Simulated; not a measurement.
# S6P2Cd2, r2SCAN: a self-consistent calculation at fixed positions

Program: an electronic-structure code (development build), plane waves with its own PAW datasets. The cell is a known structure type with other elements put in, at an estimated volume. It was generated, and needn't be a real material.

## Input

Lengths are in Å, energies in eV and positions fractional. Keys for the starting density, mixing and convergence are left out.

```yaml
crystal:
  lattice:
    - [6.309229, 0.0, 0.0]
    - [-3.078131, 5.518961, 0.0]
    - [-1.94474, -1.975358, 6.635489]
  atoms:
    - { symbol: S, position: [0.0761, 0.3345, 0.1901] }
    - { symbol: S, position: [0.9239, 0.6655, 0.8099] }
    - { symbol: S, position: [0.2883, 0.2543, 0.7368] }
    - { symbol: S, position: [0.7117, 0.7457, 0.2632] }
    - { symbol: S, position: [0.5024, 0.1401, 0.2804] }
    - { symbol: S, position: [0.4976, 0.8599, 0.7196] }
    - { symbol: P, position: [0.4546, 0.4375, 0.3312] }
    - { symbol: P, position: [0.5454, 0.5625, 0.6688] }
    - { symbol: Cd, position: [0.8822, 0.2511, 0.661] }
    - { symbol: Cd, position: [0.1178, 0.7489, 0.339] }
kpoints:
  mp_grid: { grid: [4, 4, 3], shift: [0.0, 0.5, 0.0] }
magnetization:
  spin_polarized: false
scf:
  occupations: { method: methfessel_paxton, width: 0.0404 }
  lower_state_search: "off"
hamiltonian:
  pseudopotentials: { kind: paw }
  xc: r2scan
basis:
  ecutwfc: 500
```

## Result

- Free energy: -23494.5794 eV per cell, -2349.4579 eV per atom (its zero depends on the PAW datasets)
- Energy extrapolated to zero smearing: -23494.5794 eV per cell
- Valence electrons: 86
- k-points at the start of the run: 24
- Spin: not polarised

Electrons near each atom are the smooth valence density's integral over a sphere (radii in Å: S 1.32, P 1.39, Cd 1.40). The spheres may overlap, only waves up to 11 Å⁻¹ are summed, and the values aren't ionic charges.

| Atom | Electrons |
|---|---|
| S 1 | 5.41 |
| S 2 | 5.41 |
| S 3 | 5.44 |
| S 4 | 5.44 |
| S 5 | 5.41 |
| S 6 | 5.41 |
| P 7 | 5.36 |
| P 8 | 5.36 |
| Cd 9 | 18.63 |
| Cd 10 | 18.63 |

Long-wave Fourier components of the smooth valence density, as the integral over the cell of the density times exp(-iG·r), in electrons:

| h k l | d, Å | Re | Im |
|---|---|---|---|
| 0 0 1 | 6.636 | -22.0 | 0.00 |
| 1 -1 0 | 5.416 | -13.9 | 0.00 |
| 0 1 0 | 5.290 | -5.66 | 0.00 |
| 1 0 0 | 5.114 | 15.6 | 0.00 |
| 1 0 -1 | 5.063 | 10.6 | 0.00 |
| 0 1 -1 | 4.868 | -21.0 | 0.00 |
| 1 -1 -1 | 4.423 | 26.6 | 0.00 |
| 1 -1 1 | 4.001 | -8.06 | 0.00 |
| 0 1 1 | 3.659 | 20.1 | 0.00 |
| 1 0 1 | 3.474 | -20.3 | 0.00 |
| 1 0 -2 | 3.426 | -19.7 | 0.00 |
| 0 0 2 | 3.318 | -30.4 | 0.00 |
| 0 1 -2 | 3.260 | 27.7 | 0.00 |
| 1 1 -1 | 3.188 | -31.6 | 0.00 |

This state isn't known to be the ground state.
